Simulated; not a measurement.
# La2Si4Al2, r2SCAN with spin-orbit coupling: a self-consistent calculation at fixed positions

Program: an electronic-structure code (development build), plane waves with its own PAW datasets. The cell is strained, with displaced atoms. It was generated, and needn't be a real material.

## Input

Lengths are in Å, energies in eV and positions fractional. Keys for the starting density, mixing and convergence are left out.

```yaml
crystal:
  lattice:
    - [2.131127, 3.692398, -0.00182]
    - [-2.126524, 3.689741, 0.001883]
    - [-0.010092, 0.0001, 11.582326]
  atoms:
    - { symbol: La, position: [0.963716, 0.065696, 0.167536] }
    - { symbol: La, position: [0.021775, 0.001824, 0.831813] }
    - { symbol: Si, position: [0.352151, 0.363018, 0.988928] }
    - { symbol: Si, position: [0.830977, 0.585142, 0.987865] }
    - { symbol: Si, position: [0.330008, 0.376558, 0.381196] }
    - { symbol: Si, position: [0.668662, 0.729899, 0.649214] }
    - { symbol: Al, position: [0.403573, 0.320597, 0.578676] }
    - { symbol: Al, position: [0.605693, 0.717649, 0.411841] }
kpoints:
  mp_grid: { grid: [5, 5, 2], shift: [0.0, 0.0, 0.0] }
magnetization:
  noncollinear: true
  spin_orbit: true
scf:
  occupations: { method: gaussian, width: 0.2665 }
hamiltonian:
  pseudopotentials: { kind: paw_fr }
  xc: r2scan
basis:
  ecutwfc: 500
```

## Result

- Free energy: -16138.6726 eV per cell, -2017.3341 eV per atom (its zero depends on the PAW datasets)
- Energy extrapolated to zero smearing: -16138.6271 eV per cell
- Valence electrons: 44
- k-points at the start of the run: 26
- Spin: spinor wavefunctions, with every site's spin moment under 0.01 μB

Electrons near each atom are the smooth valence density's integral over a sphere (radii in Å: La 1.40, Si 1.40, Al 1.40). The spheres may overlap, only waves up to 11 Å⁻¹ are summed, and the values aren't ionic charges.

| Atom | Electrons |
|---|---|
| La 1 | 8.19 |
| La 2 | 8.28 |
| Si 3 | 3.81 |
| Si 4 | 3.87 |
| Si 5 | 3.56 |
| Si 6 | 3.37 |
| Al 7 | 2.21 |
| Al 8 | 2.13 |

Long-wave Fourier components of the smooth valence density, as the integral over the cell of the density times exp(-iG·r), in electrons:

| h k l | d, Å | Re | Im |
|---|---|---|---|
| 0 0 1 | 11.582 | 7.83 | 0.92 |
| 0 0 2 | 5.791 | -1.16 | 1.05 |
| 0 0 3 | 3.861 | -4.63 | -0.18 |
| 1 1 0 | 3.691 | 6.12 | -0.12 |
| 1 0 0 | 3.690 | 7.15 | 0.65 |
| 0 1 0 | 3.686 | 5.44 | -2.08 |
| 1 0 -1 | 3.518 | 7.17 | 0.53 |
| 1 1 1 | 3.517 | 5.57 | -1.47 |
| 1 1 -1 | 3.517 | 3.81 | -0.04 |
| 1 0 1 | 3.514 | 7.08 | 0.60 |
| 0 1 1 | 3.514 | 0.70 | -0.82 |
| 0 1 -1 | 3.511 | 6.74 | -2.42 |
| 1 0 -2 | 3.114 | -7.42 | -0.61 |
| 1 1 2 | 3.113 | -6.72 | 2.06 |

This state isn't known to be the ground state.
